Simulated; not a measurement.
# Ir, PBEsol: a self-consistent calculation at fixed positions

Program: an electronic-structure code (development build), plane waves with its own PAW datasets. The cell matches entry 9008470 of the Crystallography Open Database, at 1.087 times its volume per atom.

## Input

Lengths are in Å, energies in eV and positions fractional. Keys for the starting density, mixing and convergence are left out.

```yaml
crystal:
  lattice:
    - [0.0, 1.973952, 1.973952]
    - [1.973952, 0.0, 1.973952]
    - [1.973952, 1.973952, 0.0]
  atoms:
    - { symbol: Ir, position: [0.0, 0.0, 0.0] }
kpoints:
  mp_grid: { grid: [8, 8, 8], shift: [0.0, 0.0, 0.0] }
magnetization:
  spin_polarized: false
scf:
  occupations: { method: fermi_dirac }
  lower_state_search: "off"
hamiltonian:
  pseudopotentials: { kind: paw }
  xc: pbesol
basis:
  ecutwfc: 420
```

## Result

- Free energy: -11798.8702 eV per cell, -11798.8702 eV per atom (its zero depends on the PAW datasets)
- Energy extrapolated to zero smearing: -11798.8417 eV per cell
- Valence electrons: 17
- k-points at the start of the run: 29
- Spin: not polarised

Electrons near each atom are the smooth valence density's integral over a sphere (radii in Å: Ir 1.40). The spheres may overlap, only waves up to 11 Å⁻¹ are summed, and the values aren't ionic charges.

| Atom | Electrons |
|---|---|
| Ir 1 | 15.96 |

Long-wave Fourier components of the smooth valence density, as its integral over the cell times exp(-iG·r), in electrons:

| h k l | d, Å | Re | Im |
|---|---|---|---|
| 0 0 1 | 2.279 | 7.00 | 0.00 |
| 0 1 0 | 2.279 | 7.00 | 0.00 |
| 1 0 0 | 2.279 | 7.00 | 0.00 |
| 1 1 1 | 2.279 | 7.00 | 0.00 |
| 0 1 1 | 1.974 | 5.53 | 0.00 |
| 1 0 1 | 1.974 | 5.53 | 0.00 |
| 1 1 0 | 1.974 | 5.53 | 0.00 |
| 0 1 -1 | 1.396 | 2.31 | 0.00 |
| 1 0 -1 | 1.396 | 2.31 | 0.00 |
| 1 1 2 | 1.396 | 2.31 | 0.00 |
| 1 2 1 | 1.396 | 2.31 | 0.00 |
| 1 -1 0 | 1.396 | 2.31 | 0.00 |
| 2 1 1 | 1.396 | 2.31 | 0.00 |
| 0 1 2 | 1.190 | 1.19 | 0.00 |

This state isn't known to be the ground state.
